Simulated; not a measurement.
# Se4Sb2Tl2S, r2SCAN: a self-consistent calculation at fixed positions

Program: an electronic-structure code (development build), plane waves with its own PAW datasets. The cell is a crystal's, with a point defect. It was generated, and needn't be a real material.

## Input

Lengths are in Å, energies in eV and positions fractional. Keys for the starting density, mixing and convergence are left out.

```yaml
crystal:
  lattice:
    - [4.308042, 0.007436, -0.002238]
    - [0.008006, 4.632362, 0.001024]
    - [-0.006425, 0.00273, 12.36777]
  atoms:
    - { symbol: Se, position: [0.992824, 0.503362, 0.259584] }
    - { symbol: Se, position: [0.501289, 0.498266, 0.776353] }
    - { symbol: Se, position: [0.963841, 0.506753, 0.730866] }
    - { symbol: Se, position: [0.540747, 0.510599, 0.21789] }
    - { symbol: Sb, position: [0.977953, 0.017795, 0.988402] }
    - { symbol: Sb, position: [0.456705, 0.98903, 0.493446] }
    - { symbol: Tl, position: [0.521588, 0.496049, 0.004442] }
    - { symbol: Tl, position: [0.980582, 0.49061, 0.497424] }
    - { symbol: S, position: [0.709975, 0.005223, 0.802592] }
kpoints:
  mp_grid: { grid: [4, 4, 2], shift: [0.0, 0.0, 0.5] }
magnetization:
  spin_polarized: false
scf:
  occupations: { method: fermi_dirac }
  lower_state_search: "off"
hamiltonian:
  pseudopotentials: { kind: paw }
  xc: r2scan
basis:
  ecutwfc: 500
```

## Result

- Free energy: -58727.5435 eV per cell, -6525.2826 eV per atom (its zero depends on the PAW datasets)
- Energy extrapolated to zero smearing: -58727.4501 eV per cell
- Valence electrons: 126
- k-points at the start of the run: 16
- Spin: not polarised

Electrons near each atom are the smooth valence density's integral over a sphere (radii in Å: Se 1.40, Sb 1.40, Tl 1.40, S 1.32). The spheres may overlap, only waves up to 11 Å⁻¹ are summed, and the values aren't ionic charges.

| Atom | Electrons |
|---|---|
| Se 1 | 15.45 |
| Se 2 | 15.50 |
| Se 3 | 15.44 |
| Se 4 | 15.51 |
| Sb 5 | 13.01 |
| Sb 6 | 12.94 |
| Tl 7 | 11.34 |
| Tl 8 | 11.23 |
| S 9 | 5.28 |

Long-wave Fourier components of the smooth valence density, as its integral over the cell times exp(-iG·r), in electrons:

| h k l | d, Å | Re | Im |
|---|---|---|---|
| 0 0 1 | 12.368 | 4.67 | 5.28 |
| 0 0 2 | 6.184 | -11.4 | 3.02 |
| 0 1 0 | 4.632 | -45.0 | 0.15 |
| 0 1 1 | 4.339 | -0.29 | 2.88 |
| 0 1 -1 | 4.337 | -2.19 | -6.23 |
| 1 0 0 | 4.308 | -0.58 | 11.6 |
| 0 0 3 | 4.123 | -9.80 | -2.20 |
| 1 0 -1 | 4.070 | -0.84 | 6.42 |
| 1 0 1 | 4.067 | -6.50 | 5.65 |
| 0 1 2 | 3.708 | 48.1 | 4.48 |
| 0 1 -2 | 3.707 | 46.8 | -9.31 |
| 1 0 -2 | 3.537 | -0.38 | -7.89 |
| 1 0 2 | 3.533 | -0.55 | -7.51 |
| 1 1 0 | 3.160 | -0.45 | -8.10 |

This state isn't known to be the ground state.
